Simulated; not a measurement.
# Fe2BN6, r2SCAN +U: a self-consistent calculation at fixed positions

Program: an electronic-structure code (development build), plane waves with its own PAW datasets. The cell is a crystal's, with a point defect. It was generated, and needn't be a real material.

## Input

Lengths are in Å, energies in eV and positions fractional. Keys for the starting density, mixing and convergence are left out.

```yaml
crystal:
  lattice:
    - [4.611369, 0.031096, 0.029557]
    - [-2.278755, 4.130522, 0.069284]
    - [0.012903, -2.662709, 4.817216]
  atoms:
    - { symbol: Fe, position: [0.997826, 0.995346, 0.996153] }
    - { symbol: Fe, position: [0.501031, 0.99715, 0.502939] }
    - { symbol: B, position: [0.744, 0.487177, 0.244322] }
    - { symbol: "N", position: [0.550036, 0.497767, 0.741861] }
    - { symbol: "N", position: [0.247479, 0.8103, 0.740476] }
    - { symbol: "N", position: [0.945052, 0.194786, 0.741415] }
    - { symbol: "N", position: [0.429402, 0.488255, 0.256401] }
    - { symbol: "N", position: [0.75865, 0.201919, 0.255726] }
    - { symbol: "N", position: [0.054494, 0.800082, 0.25475] }
kpoints:
  mp_grid: { grid: [5, 5, 4], shift: [0.5, 0.0, 0.5] }
magnetization:
  spin_polarized: false
scf:
  occupations: { method: fermi_dirac, width: 0.0324 }
  lower_state_search: "off"
hamiltonian:
  pseudopotentials: { kind: paw }
  xc: r2scan
  hubbard: { projectors: atomic, sites: [{ species: Fe, l: d, u_eff: 3.51 }] }
basis:
  ecutwfc: 500
```

## Result

- Free energy: -11417.8012 eV per cell, -1268.6446 eV per atom (its zero depends on the PAW datasets)
- Energy extrapolated to zero smearing: -11417.7871 eV per cell
- Valence electrons: 65
- k-points at the start of the run: 50
- Spin: not polarised

Electrons near each atom are the smooth valence density's integral over a sphere (radii in Å: Fe 1.40, B 1.15, N 1.02). The spheres may overlap, only waves up to 11 Å⁻¹ are summed, and the values aren't ionic charges.

| Atom | Electrons |
|---|---|
| Fe 1 | 16.09 |
| Fe 2 | 16.25 |
| B 3 | 4.53 |
| N 4 | 4.31 |
| N 5 | 4.39 |
| N 6 | 4.36 |
| N 7 | 4.81 |
| N 8 | 4.90 |
| N 9 | 4.81 |

Eigenvalues of the Hubbard occupation matrices (for one spin):

- Fe 1 3d: 0.50 0.53 0.73 0.89 0.91
- Fe 2 3d: 0.52 0.55 0.73 0.88 0.89

Long-wave Fourier components of the smooth valence density, as its integral over the cell times exp(-iG·r), in electrons:

| h k l | d, Å | Re | Im |
|---|---|---|---|
| 0 0 1 | 4.870 | -1.08 | -1.75 |
| 0 1 -1 | 3.944 | 0.43 | -2.52 |
| 1 0 0 | 3.935 | 0.32 | 1.53 |
| 1 -1 0 | 3.873 | -0.11 | -1.57 |
| 0 1 0 | 3.669 | 20.8 | 0.05 |
| 1 -1 1 | 3.500 | 20.9 | -0.22 |
| 1 0 -1 | 3.497 | 20.8 | 0.39 |
| 1 0 1 | 2.755 | 24.5 | -0.02 |
| 1 -1 -1 | 2.712 | 24.2 | -0.77 |
| 0 1 -2 | 2.686 | 24.2 | 0.80 |
| 0 1 1 | 2.435 | -0.18 | 1.88 |
| 0 0 2 | 2.435 | 3.10 | -0.23 |
| 1 1 -1 | 2.383 | 12.1 | 0.70 |
| 1 -2 1 | 2.356 | 13.6 | -0.80 |

This state isn't known to be the ground state.
